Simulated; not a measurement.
# PrAg5, r2SCAN with spin-orbit coupling: a self-consistent calculation at fixed positions

Program: an electronic-structure code (development build), plane waves with its own PAW datasets. The cell is a known structure type with other elements put in, then strained and with its atoms displaced. It was generated, and needn't be a real material.

## Input

Lengths are in Å, energies in eV and positions fractional. Keys for the starting density, mixing and convergence are left out.

```yaml
crystal:
  lattice:
    - [2.738844, 4.94887, -0.015969]
    - [-2.592391, 4.864315, 0.105915]
    - [-0.098463, 0.041951, 4.301076]
  atoms:
    - { symbol: Pr, position: [0.010944, 0.997206, 0.98784], spin: 2, spin_axis: [-0.02289, 0.00975, 0.99969] }
    - { symbol: Ag, position: [0.329396, 0.35022, 0.003261] }
    - { symbol: Ag, position: [0.671495, 0.660203, 0.976199] }
    - { symbol: Ag, position: [0.490154, 0.511955, 0.482982] }
    - { symbol: Ag, position: [0.480689, 0.001544, 0.528122] }
    - { symbol: Ag, position: [0.974209, 0.524383, 0.498039] }
kpoints:
  mp_grid: { grid: [4, 4, 4], shift: [0.0, 0.0, 0.0] }
magnetization:
  noncollinear: true
  spin_orbit: true
scf:
  occupations: { method: fermi_dirac, width: 0.0202 }
hamiltonian:
  pseudopotentials: { kind: paw_fr }
  xc: r2scan
basis:
  ecutwfc: 500
```

## Result

- Free energy: -44914.5582 eV per cell, -7485.7597 eV per atom (its zero depends on the PAW datasets)
- Energy extrapolated to zero smearing: -44914.5533 eV per cell
- Valence electrons: 108
- k-points at the start of the run: 64
- Spin: spinor wavefunctions
- Total spin moment of the cell: about (-0.1, 0.0, 2.8) μB

Electrons near each atom are the smooth valence density's integral over a sphere (radii in Å: Pr 1.40, Ag 1.40). The spheres may overlap, only waves up to 11 Å⁻¹ are summed, and the values aren't ionic charges. The spin moments are the program's own, under a smooth weight round each atom that overlaps its neighbours', so an atom can show some of a neighbour's spin and they needn't add up to the total.

| Atom | Electrons | Spin moment (x, y, z), μB |
|---|---|---|
| Pr 1 | 10.42 | -0.05, 0.02, 2.19 |
| Ag 2 | 18.33 | 0.00, 0.00, 0.02 |
| Ag 3 | 18.44 | 0.00, 0.00, 0.02 |
| Ag 4 | 18.32 | 0.00, 0.00, 0.02 |
| Ag 5 | 18.39 | 0.00, 0.00, 0.03 |
| Ag 6 | 18.36 | 0.00, 0.00, 0.02 |

Long-wave Fourier components of the smooth valence density, as its integral over the cell times exp(-iG·r), in electrons:

| h k l | d, Å | Re | Im |
|---|---|---|---|
| 1 1 0 | 4.904 | -21.8 | -2.09 |
| 1 0 0 | 4.743 | -22.4 | -0.93 |
| 0 1 0 | 4.619 | -24.7 | 4.20 |
| 0 0 1 | 4.297 | -6.96 | 3.49 |
| 1 1 1 | 3.264 | 9.48 | -1.98 |
| 1 0 -1 | 3.236 | 8.41 | 1.14 |
| 0 1 1 | 3.227 | 2.80 | 1.08 |
| 1 1 -1 | 3.200 | 4.85 | 5.95 |
| 1 0 1 | 3.136 | 4.75 | -1.62 |
| 0 1 -1 | 3.071 | 5.94 | -5.73 |
| 2 1 0 | 2.826 | 17.0 | -1.40 |
| 1 2 0 | 2.748 | 16.5 | -3.63 |
| 1 -1 0 | 2.663 | 16.6 | -3.21 |
| 2 2 0 | 2.452 | 23.4 | 2.70 |

This state isn't known to be the ground state. An open f shell has many self-consistent states, and a run often ends in a higher one.
